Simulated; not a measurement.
# TiHg2Cl6, r2SCAN: a self-consistent calculation at fixed positions

Program: an electronic-structure code (development build), plane waves with its own PAW datasets. The cell is a known structure type with other elements put in, at an estimated volume. It was generated, and needn't be a real material.

## Input

Lengths are in Å, energies in eV and positions fractional. Keys for the starting density, mixing and convergence are left out.

```yaml
crystal:
  lattice:
    - [0.0, 4.750938, 4.750938]
    - [4.750938, 0.0, 4.750938]
    - [4.750938, 4.750938, 0.0]
  atoms:
    - { symbol: Ti, position: [0.0, 0.0, 0.0] }
    - { symbol: Hg, position: [0.25, 0.25, 0.25] }
    - { symbol: Hg, position: [0.75, 0.75, 0.75] }
    - { symbol: Cl, position: [0.765, 0.235, 0.235] }
    - { symbol: Cl, position: [0.235, 0.765, 0.235] }
    - { symbol: Cl, position: [0.235, 0.765, 0.765] }
    - { symbol: Cl, position: [0.765, 0.235, 0.765] }
    - { symbol: Cl, position: [0.235, 0.235, 0.765] }
    - { symbol: Cl, position: [0.765, 0.765, 0.235] }
kpoints:
  mp_grid: { grid: [4, 4, 4], shift: [0.0, 0.0, 0.0] }
magnetization:
  spin_polarized: false
scf:
  occupations: { method: fermi_dirac }
  lower_state_search: "off"
hamiltonian:
  pseudopotentials: { kind: paw }
  xc: r2scan
basis:
  ecutwfc: 500
```

## Result

- Free energy: -36670.4028 eV per cell, -4074.4892 eV per atom (its zero depends on the PAW datasets)
- Energy extrapolated to zero smearing: -36670.3403 eV per cell
- Valence electrons: 94
- k-points at the start of the run: 8
- Spin: not polarised

Electrons near each atom are the smooth valence density's integral over a sphere (radii in Å: Ti 1.40, Hg 1.40, Cl 1.28). The spheres may overlap, only waves up to 11 Å⁻¹ are summed, and the values aren't ionic charges.

| Atom | Electrons |
|---|---|
| Ti 1 | 11.63 |
| Hg 2 | 18.30 |
| Hg 3 | 18.30 |
| Cl 4 | 6.26 |
| Cl 5 | 6.26 |
| Cl 6 | 6.26 |
| Cl 7 | 6.26 |
| Cl 8 | 6.26 |
| Cl 9 | 6.26 |

Long-wave Fourier components of the smooth valence density, as its integral over the cell times exp(-iG·r), in electrons:

| h k l | d, Å | Re | Im |
|---|---|---|---|
| 0 0 1 | 5.486 | 13.1 | 0.00 |
| 0 1 0 | 5.486 | 13.1 | 0.00 |
| 1 0 0 | 5.486 | 13.1 | 0.00 |
| 1 1 1 | 5.486 | 13.1 | 0.00 |
| 0 1 1 | 4.751 | -12.2 | 0.00 |
| 1 0 1 | 4.751 | -12.2 | 0.00 |
| 1 1 0 | 4.751 | -12.2 | 0.00 |
| 0 1 -1 | 3.359 | 27.1 | 0.00 |
| 1 0 -1 | 3.359 | 27.1 | 0.00 |
| 1 1 2 | 3.359 | 27.1 | 0.00 |
| 1 2 1 | 3.359 | 27.1 | 0.00 |
| 1 -1 0 | 3.359 | 27.1 | 0.00 |
| 2 1 1 | 3.359 | 27.1 | 0.00 |
| 0 1 2 | 2.865 | 6.29 | 0.00 |

This state isn't known to be the ground state.
